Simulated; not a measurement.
# TlBr2F6Bi, PBE: a self-consistent calculation at fixed positions

Program: an electronic-structure code (development build), plane waves with its own PAW datasets. The cell is a known structure type with other elements put in, then strained and with its atoms displaced. It was generated, and needn't be a real material.

## Input

Lengths are in Å, energies in eV and positions fractional. Keys for the starting density, mixing and convergence are left out.

```yaml
crystal:
  lattice:
    - [3.8e-05, 4.635924, 4.635877]
    - [4.635788, 0.00011, 4.635805]
    - [4.635835, 4.6359, 6.2e-05]
  atoms:
    - { symbol: Tl, position: [0.527458, 0.478086, 0.473017] }
    - { symbol: Br, position: [0.249678, 0.259752, 0.299576] }
    - { symbol: Br, position: [0.748038, 0.734627, 0.759484] }
    - { symbol: F, position: [0.791812, 0.220113, 0.1991] }
    - { symbol: F, position: [0.223542, 0.779233, 0.203001] }
    - { symbol: F, position: [0.20809, 0.786988, 0.759821] }
    - { symbol: F, position: [0.755107, 0.226417, 0.807144] }
    - { symbol: F, position: [0.244523, 0.215195, 0.764763] }
    - { symbol: F, position: [0.783979, 0.811958, 0.204717] }
    - { symbol: Bi, position: [0.983359, 0.022357, 0.975473] }
kpoints:
  mp_grid: { grid: [4, 4, 4], shift: [0.0, 0.0, 0.0] }
magnetization:
  spin_polarized: false
scf:
  occupations: { method: fermi_dirac }
  lower_state_search: "off"
hamiltonian:
  pseudopotentials: { kind: paw }
  xc: pbe
basis:
  ecutwfc: 420
```

## Result

- Free energy: -34252.2166 eV per cell, -3425.2217 eV per atom (its zero depends on the PAW datasets)
- Energy extrapolated to zero smearing: -34251.9866 eV per cell
- Valence electrons: 84
- k-points at the start of the run: 36
- Spin: not polarised

Electrons near each atom are the smooth valence density's integral over a sphere (radii in Å: Tl 1.40, Br 1.40, F 0.96, Bi 1.40). The spheres may overlap, only waves up to 11 Å⁻¹ are summed, and the values aren't ionic charges.

| Atom | Electrons |
|---|---|
| Tl 1 | 11.05 |
| Br 2 | 5.77 |
| Br 3 | 5.77 |
| F 4 | 6.73 |
| F 5 | 6.62 |
| F 6 | 6.64 |
| F 7 | 6.78 |
| F 8 | 6.64 |
| F 9 | 6.74 |
| Bi 10 | 13.45 |

Long-wave Fourier components of the smooth valence density, as its integral over the cell times exp(-iG·r), in electrons:

| h k l | d, Å | Re | Im |
|---|---|---|---|
| 1 1 1 | 5.353 | 11.7 | -0.40 |
| 1 0 0 | 5.353 | 7.62 | 2.82 |
| 0 0 1 | 5.353 | 9.08 | 0.67 |
| 0 1 0 | 5.353 | 9.22 | -3.37 |
| 1 0 1 | 4.636 | 24.2 | 5.64 |
| 1 1 0 | 4.636 | 24.6 | 1.39 |
| 0 1 1 | 4.636 | 24.0 | 2.85 |
| 2 1 1 | 3.278 | 12.0 | 2.68 |
| 1 1 2 | 3.278 | 12.4 | 0.20 |
| 1 0 -1 | 3.278 | 12.0 | 2.69 |
| 1 2 1 | 3.278 | 12.8 | 1.61 |
| 1 -1 0 | 3.278 | 11.8 | -1.56 |
| 0 1 -1 | 3.278 | 13.2 | -1.39 |
| 2 1 2 | 2.796 | -5.35 | 2.03 |

This state isn't known to be the ground state.
